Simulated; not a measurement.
# Ca2H2Br2, PBE: a self-consistent calculation at fixed positions

Program: an electronic-structure code (development build), plane waves with its own PAW datasets. The cell is a known structure type with other elements put in, then strained and with its atoms displaced. It was generated, and needn't be a real material.

## Input

Lengths are in Å, energies in eV and positions fractional. Keys for the starting density, mixing and convergence are left out.

```yaml
crystal:
  lattice:
    - [3.892838, -0.007569, -0.044628]
    - [-0.007569, 4.057295, 0.04717]
    - [-0.07951, 0.08404, 7.203242]
  atoms:
    - { symbol: Ca, position: [0.978397, 0.507345, 0.129906] }
    - { symbol: Ca, position: [0.447263, 0.034053, 0.856518] }
    - { symbol: H, position: [0.951889, 0.983684, 0.011048] }
    - { symbol: H, position: [0.475431, 0.480444, 0.997081] }
    - { symbol: Br, position: [0.974848, 0.537761, 0.72333] }
    - { symbol: Br, position: [0.467462, 0.99026, 0.308379] }
kpoints:
  mp_grid: { grid: [5, 5, 3], shift: [0.0, 0.5, 0.0] }
magnetization:
  spin_polarized: false
scf:
  occupations: { method: fermi_dirac }
  lower_state_search: "off"
hamiltonian:
  pseudopotentials: { kind: paw }
  xc: pbe
basis:
  ecutwfc: 420
```

## Result

- Free energy: -9239.1144 eV per cell, -1539.8524 eV per atom (its zero depends on the PAW datasets)
- Energy extrapolated to zero smearing: -9239.1144 eV per cell
- Valence electrons: 36
- k-points at the start of the run: 38
- Spin: not polarised

Electrons near each atom are the smooth valence density's integral over a sphere (radii in Å: Ca 1.40, H 0.66, Br 1.40). The spheres may overlap, only waves up to 11 Å⁻¹ are summed, and the values aren't ionic charges.

| Atom | Electrons |
|---|---|
| Ca 1 | 8.53 |
| Ca 2 | 8.52 |
| H 3 | 0.70 |
| H 4 | 0.71 |
| Br 5 | 6.18 |
| Br 6 | 6.12 |

Long-wave Fourier components of the smooth valence density, as its integral over the cell times exp(-iG·r), in electrons:

| h k l | d, Å | Re | Im |
|---|---|---|---|
| 0 0 1 | 7.200 | 10.2 | 0.71 |
| 0 1 0 | 4.056 | -0.04 | 0.13 |
| 1 0 0 | 3.892 | 0.31 | -1.36 |
| 0 0 2 | 3.600 | -6.40 | 1.08 |
| 0 1 1 | 3.570 | -0.64 | 1.32 |
| 0 1 -1 | 3.500 | -1.85 | -3.19 |
| 1 0 -1 | 3.457 | 0.26 | 1.92 |
| 1 0 1 | 3.392 | 2.19 | -2.74 |
| 1 -1 0 | 2.813 | -13.0 | -4.85 |
| 1 1 0 | 2.804 | -13.9 | -1.03 |
| 0 1 2 | 2.724 | 0.96 | 11.9 |
| 1 0 -2 | 2.673 | -2.45 | 12.5 |
| 0 1 -2 | 2.662 | -1.82 | -12.4 |
| 1 -1 -1 | 2.650 | -5.45 | -2.05 |

This state isn't known to be the ground state.
